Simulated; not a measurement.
# Rh2Cu2Se10Rb2, a composed functional: a self-consistent calculation at fixed positions

Program: an electronic-structure code (development build), plane waves with its own PAW datasets. The cell is a known structure type with other elements put in, at an estimated volume. It was generated, and needn't be a real material.

## Input

Lengths are in Å, energies in eV and positions fractional. Keys for the starting density, mixing and convergence are left out.

```yaml
crystal:
  lattice:
    - [6.242233, 0.0, 0.0]
    - [0.0, 7.254487, 0.0]
    - [-1.909427, 0.0, 8.77211]
  atoms:
    - { symbol: Rh, position: [0.5, 0.0, 0.5] }
    - { symbol: Rh, position: [0.5, 0.5, 0.5] }
    - { symbol: Cu, position: [0.1108, 0.25, 0.6099] }
    - { symbol: Cu, position: [0.8892, 0.75, 0.3901] }
    - { symbol: Se, position: [0.724, 0.25, 0.6359] }
    - { symbol: Se, position: [0.276, 0.75, 0.3641] }
    - { symbol: Se, position: [0.7088, 0.25, 0.8933] }
    - { symbol: Se, position: [0.2912, 0.75, 0.1067] }
    - { symbol: Se, position: [0.0432, 0.75, 0.6597] }
    - { symbol: Se, position: [0.9568, 0.25, 0.3403] }
    - { symbol: Se, position: [0.3115, 0.9874, 0.7129] }
    - { symbol: Se, position: [0.6885, 0.4874, 0.2871] }
    - { symbol: Se, position: [0.6885, 0.0126, 0.2871] }
    - { symbol: Se, position: [0.3115, 0.5126, 0.7129] }
    - { symbol: Rb, position: [0.2553, 0.25, 0.0493] }
    - { symbol: Rb, position: [0.7447, 0.75, 0.9507] }
kpoints:
  mp_grid: { grid: [3, 3, 2], shift: [0.5, 0.5, 0.0] }
magnetization:
  spin_polarized: false
scf:
  occupations: { method: methfessel_paxton, width: 0.0446 }
  lower_state_search: "off"
hamiltonian:
  pseudopotentials: { kind: paw }
  xc: { exchange: slater, correlation: vwn5 }
basis:
  ecutwfc: 420
```

## Result

- Free energy: -85854.1035 eV per cell, -5365.8815 eV per atom (its zero depends on the PAW datasets)
- Energy extrapolated to zero smearing: -85854.1029 eV per cell
- Valence electrons: 250
- k-points at the start of the run: 8
- Spin: not polarised

Electrons near each atom are the smooth valence density's integral over a sphere (radii in Å: Rh 1.40, Cu 1.40, Se 1.40, Rb 1.40). The spheres may overlap, only waves up to 11 Å⁻¹ are summed, and the values aren't ionic charges.

| Atom | Electrons |
|---|---|
| Rh 1 | 16.28 |
| Rh 2 | 16.28 |
| Cu 3 | 18.71 |
| Cu 4 | 18.71 |
| Se 5 | 15.18 |
| Se 6 | 15.18 |
| Se 7 | 14.97 |
| Se 8 | 14.97 |
| Se 9 | 15.06 |
| Se 10 | 15.06 |
| Se 11 | 15.09 |
| Se 12 | 15.09 |
| Se 13 | 15.09 |
| Se 14 | 15.09 |
| Rb 15 | 7.44 |
| Rb 16 | 7.44 |

Long-wave Fourier components of the smooth valence density, as its integral over the cell times exp(-iG·r), in electrons:

| h k l | d, Å | Re | Im |
|---|---|---|---|
| 0 0 1 | 8.772 | -71.3 | 0.00 |
| 1 0 0 | 6.099 | -9.64 | 0.00 |
| 1 0 -1 | 5.597 | -33.1 | 0.00 |
| 0 1 1 | 5.590 | 28.7 | 0.00 |
| 0 1 -1 | 5.590 | -28.7 | 0.00 |
| 1 1 0 | 4.669 | 29.2 | 0.00 |
| 1 -1 0 | 4.669 | -29.2 | 0.00 |
| 1 0 1 | 4.573 | 23.6 | 0.00 |
| 1 1 -1 | 4.431 | 14.1 | 0.00 |
| 1 -1 -1 | 4.431 | -14.1 | 0.00 |
| 0 0 2 | 4.386 | -12.1 | 0.00 |
| 1 0 -2 | 3.985 | 37.5 | 0.00 |
| 1 1 1 | 3.868 | -5.83 | 0.00 |
| 1 -1 1 | 3.868 | 5.83 | 0.00 |

This state isn't known to be the ground state.
